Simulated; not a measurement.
# O4Mo2, PBEsol with spin-orbit coupling: a self-consistent calculation at fixed positions

Program: an electronic-structure code (development build), plane waves with its own PAW datasets. The cell is strained, with displaced atoms. It was generated, and needn't be a real material.

## Input

Lengths are in Å, energies in eV and positions fractional. Keys for the starting density, mixing and convergence are left out.

```yaml
crystal:
  lattice:
    - [4.730255, 0.000312, -0.026702]
    - [0.000312, 4.730309, 0.034411]
    - [-0.015499, 0.019974, 2.742954]
  atoms:
    - { symbol: O, position: [0.280928, 0.324666, 0.005049] }
    - { symbol: O, position: [0.184911, 0.777395, 0.521284] }
    - { symbol: O, position: [0.707992, 0.701552, 0.033484] }
    - { symbol: O, position: [0.797896, 0.253517, 0.524936] }
    - { symbol: Mo, position: [0.004787, 0.005036, 0.908471], spin: 2, spin_axis: [-0.00565, 0.00728, 0.99996] }
    - { symbol: Mo, position: [0.489064, 0.476688, 0.521263], spin: 2, spin_axis: [-0.00565, 0.00728, 0.99996] }
kpoints:
  mp_grid: { grid: [4, 4, 7], shift: [0.0, 0.5, 0.0] }
magnetization:
  noncollinear: true
  spin_orbit: true
scf:
  occupations: { method: gaussian, width: 0.0382 }
hamiltonian:
  pseudopotentials: { kind: paw_fr }
  xc: pbesol
basis:
  ecutwfc: 420
```

## Result

- Free energy: -12039.9242 eV per cell, -2006.6540 eV per atom (its zero depends on the PAW datasets)
- Energy extrapolated to zero smearing: -12039.9233 eV per cell
- Valence electrons: 52
- k-points at the start of the run: 112
- Spin: spinor wavefunctions, with every site's spin moment under 0.01 μB

Electrons near each atom are the smooth valence density's integral over a sphere (radii in Å: O 0.95, Mo 1.40). The spheres may overlap, only waves up to 11 Å⁻¹ are summed, and the values aren't ionic charges.

| Atom | Electrons |
|---|---|
| O 1 | 5.97 |
| O 2 | 5.89 |
| O 3 | 5.76 |
| O 4 | 5.90 |
| Mo 5 | 13.84 |
| Mo 6 | 14.27 |

Long-wave Fourier components of the smooth valence density, as the integral over the cell of the density times exp(-iG·r), in electrons:

| h k l | d, Å | Re | Im |
|---|---|---|---|
| 1 0 0 | 4.730 | 1.30 | -0.87 |
| 0 1 0 | 4.730 | -3.11 | -1.57 |
| 1 1 0 | 3.345 | 18.0 | 1.23 |
| 1 -1 0 | 3.344 | 17.6 | -0.87 |
| 0 0 1 | 2.743 | -1.08 | 4.89 |
| 0 1 1 | 2.388 | 8.15 | 3.63 |
| 1 0 -1 | 2.384 | 5.70 | -3.02 |
| 2 0 0 | 2.365 | -0.59 | -0.65 |
| 0 2 0 | 2.365 | -0.98 | 3.62 |
| 1 0 1 | 2.361 | 6.91 | 2.91 |
| 0 1 -1 | 2.358 | 6.15 | -1.84 |
| 1 -1 -1 | 2.140 | 11.4 | 0.41 |
| 1 1 1 | 2.123 | -12.3 | 4.17 |
| 1 1 -1 | 2.119 | -11.9 | -5.60 |

This state isn't known to be the ground state.
